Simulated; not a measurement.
# In2Zr2, r2SCAN: a self-consistent calculation at fixed positions

Program: an electronic-structure code (development build), plane waves with its own PAW datasets. The cell is a known structure type with other elements put in, then strained and with its atoms displaced. It was generated, and needn't be a real material.

## Input

Lengths are in Å, energies in eV and positions fractional. Keys for the starting density, mixing and convergence are left out.

```yaml
crystal:
  lattice:
    - [3.638626, 0.006993, -0.006434]
    - [0.006993, 3.624793, 0.021638]
    - [-0.01225, 0.041198, 6.895679]
  atoms:
    - { symbol: In, position: [0.008286, 0.500401, 0.100582] }
    - { symbol: In, position: [0.503468, 0.991175, 0.886839] }
    - { symbol: Zr, position: [0.997991, 0.496502, 0.639728] }
    - { symbol: Zr, position: [0.48854, 0.997162, 0.352777] }
kpoints:
  mp_grid: { grid: [5, 5, 3], shift: [0.0, 0.0, 0.5] }
magnetization:
  spin_polarized: false
scf:
  occupations: { method: fermi_dirac, width: 0.0869 }
  lower_state_search: "off"
hamiltonian:
  pseudopotentials: { kind: paw }
  xc: r2scan
basis:
  ecutwfc: 500
```

## Result

- Free energy: -19613.8060 eV per cell, -4903.4515 eV per atom (its zero depends on the PAW datasets)
- Energy extrapolated to zero smearing: -19613.7436 eV per cell
- Valence electrons: 50
- k-points at the start of the run: 38
- Spin: not polarised

Electrons near each atom are the smooth valence density's integral over a sphere (radii in Å: In 1.40, Zr 1.40). The spheres may overlap, only waves up to 11 Å⁻¹ are summed, and the values aren't ionic charges.

| Atom | Electrons |
|---|---|
| In 1 | 11.63 |
| In 2 | 11.63 |
| Zr 3 | 9.90 |
| Zr 4 | 9.89 |

Long-wave Fourier components of the smooth valence density, as its integral over the cell times exp(-iG·r), in electrons:

| h k l | d, Å | Re | Im |
|---|---|---|---|
| 0 0 1 | 6.895 | 5.28 | 0.41 |
| 1 0 0 | 3.639 | 0.01 | -0.70 |
| 0 1 0 | 3.625 | -0.02 | 0.49 |
| 0 0 2 | 3.448 | 0.78 | 0.16 |
| 0 1 1 | 3.224 | -0.25 | 0.42 |
| 1 0 -1 | 3.223 | 0.94 | 0.09 |
| 1 0 1 | 3.213 | -0.65 | -0.06 |
| 0 1 -1 | 3.193 | -0.09 | 0.29 |
| 1 1 0 | 2.573 | -22.5 | -0.46 |
| 1 -1 0 | 2.563 | -22.4 | 0.61 |
| 0 1 2 | 2.513 | -1.90 | 21.3 |
| 1 0 -2 | 2.507 | 1.47 | 21.1 |
| 1 0 2 | 2.498 | 1.29 | -21.0 |
| 0 1 -2 | 2.483 | -0.87 | -20.8 |

This state isn't known to be the ground state.
